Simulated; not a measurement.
# CdDy, PBE: a self-consistent calculation at fixed positions

Program: an electronic-structure code (development build), plane waves with its own PAW datasets. The cell is a known structure type with other elements put in, then strained and with its atoms displaced. It was generated, and needn't be a real material.

## Input

Lengths are in Å, energies in eV and positions fractional. Keys for the starting density, mixing and convergence are left out.

```yaml
crystal:
  lattice:
    - [3.897715, -0.022472, -0.04913]
    - [-0.022472, 4.055599, 0.009153]
    - [-0.04913, 0.009153, 4.176768]
  atoms:
    - { symbol: Cd, position: [0.395556, 0.507477, 0.424165] }
    - { symbol: Dy, position: [0.893784, 0.987416, 0.970024] }
kpoints:
  mp_grid: { grid: [5, 5, 4], shift: [0.0, 0.5, 0.0] }
magnetization:
  spin_polarized: false
scf:
  occupations: { method: fermi_dirac }
  lower_state_search: "off"
hamiltonian:
  pseudopotentials: { kind: paw }
  xc: pbe
basis:
  ecutwfc: 420
```

## Result

- Free energy: -18856.8942 eV per cell, -9428.4471 eV per atom (its zero depends on the PAW datasets)
- Energy extrapolated to zero smearing: -18856.4824 eV per cell
- Valence electrons: 40
- k-points at the start of the run: 51
- Spin: not polarised

Electrons near each atom are the smooth valence density's integral over a sphere (radii in Å: Cd 1.40, Dy 1.40). The spheres may overlap, only waves up to 11 Å⁻¹ are summed, and the values aren't ionic charges.

| Atom | Electrons |
|---|---|
| Cd 1 | 18.69 |
| Dy 2 | 17.77 |

Long-wave Fourier components of the smooth valence density, as its integral over the cell times exp(-iG·r), in electrons:

| h k l | d, Å | Re | Im |
|---|---|---|---|
| 0 0 1 | 4.176 | 0.70 | -4.54 |
| 0 1 0 | 4.055 | -0.87 | 1.94 |
| 1 0 0 | 3.897 | -0.78 | -0.39 |
| 0 1 1 | 2.915 | 24.0 | 8.77 |
| 0 1 -1 | 2.903 | 23.7 | -7.92 |
| 1 0 -1 | 2.884 | 23.8 | 8.02 |
| 1 -1 0 | 2.826 | 19.9 | 15.1 |
| 1 0 1 | 2.815 | 13.4 | 20.8 |
| 1 1 0 | 2.794 | 19.3 | 15.5 |
| 1 -1 -1 | 2.363 | -1.01 | 1.63 |
| 1 1 -1 | 2.338 | -1.94 | 4.09 |
| 1 -1 1 | 2.318 | 3.27 | -2.73 |
| 1 1 1 | 2.307 | 1.11 | -1.22 |
| 0 0 2 | 2.088 | 14.2 | 11.3 |

This state isn't known to be the ground state.
